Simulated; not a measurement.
# CoH2Si2, B3LYP: a self-consistent calculation at fixed positions

Program: an electronic-structure code (development build), plane waves with its own PAW datasets. The cell is a known structure type with other elements put in, at an estimated volume. It was generated, and needn't be a real material.

## Input

Lengths are in Å, energies in eV and positions fractional. Keys for the starting density, mixing and convergence are left out.

```yaml
crystal:
  lattice:
    - [0.0, 0.0, 3.154087]
    - [3.511987, -2.265542, 1.577044]
    - [3.511987, 2.265542, -1.577044]
  atoms:
    - { symbol: Co, position: [0.0, 0.0, 0.0] }
    - { symbol: H, position: [0.5, 0.705, 0.705] }
    - { symbol: H, position: [0.5, 0.295, 0.295] }
    - { symbol: Si, position: [0.8, 0.7, 0.3] }
    - { symbol: Si, position: [0.2, 0.3, 0.7] }
kpoints:
  mp_grid: { grid: [5, 3, 3], shift: [0, 0, 0] }
magnetization:
  spin_polarized: false
scf:
  occupations: { method: fermi_dirac }
hamiltonian:
  pseudopotentials: { kind: paw }
  xc: b3lyp
basis:
  ecutwfc: 420
```

## Result

The hybrid ran on the mesh above. Its free energy and density were then corrected to a 7×5×5 mesh, by adding the change that a BLYP run showed between the two meshes.

- Free energy: -6434.8813 eV per cell, -1286.9763 eV per atom (its zero depends on the PAW datasets)
- Valence electrons: 27
- k-points at the start of the run: 16
- Spin: not polarised

Electrons near each atom are the smooth valence density's integral over a sphere (radii in Å: Co 1.39, H 0.66, Si 1.40). The spheres may overlap, only waves up to 11 Å⁻¹ are summed, and the values aren't ionic charges.

| Atom | Electrons |
|---|---|
| Co 1 | 17.63 |
| H 2 | 0.52 |
| H 3 | 0.52 |
| Si 4 | 4.35 |
| Si 5 | 4.35 |

Long-wave Fourier components of the smooth valence density, as its integral over the cell times exp(-iG·r), in electrons:

| h k l | d, Å | Re | Im |
|---|---|---|---|
| 0 0 1 | 3.808 | 12.5 | 0.00 |
| 0 1 0 | 3.808 | 12.5 | 0.00 |
| 0 1 1 | 3.512 | 15.7 | 0.00 |
| 1 0 -1 | 2.877 | 10.9 | 0.00 |
| 1 1 0 | 2.877 | 10.9 | 0.00 |
| 1 0 0 | 2.589 | 11.1 | 0.00 |
| 1 1 -1 | 2.589 | 11.0 | 0.00 |
| 0 1 -1 | 2.265 | 11.3 | 0.00 |
| 1 0 -2 | 2.084 | 10.9 | 0.00 |
| 1 1 1 | 2.084 | 10.9 | 0.00 |
| 1 2 0 | 2.084 | 10.9 | 0.00 |
| 1 -1 -1 | 2.084 | 10.9 | 0.00 |
| 0 2 1 | 2.080 | 10.5 | 0.00 |
| 0 1 2 | 2.080 | 10.5 | 0.00 |

This state isn't known to be the ground state.
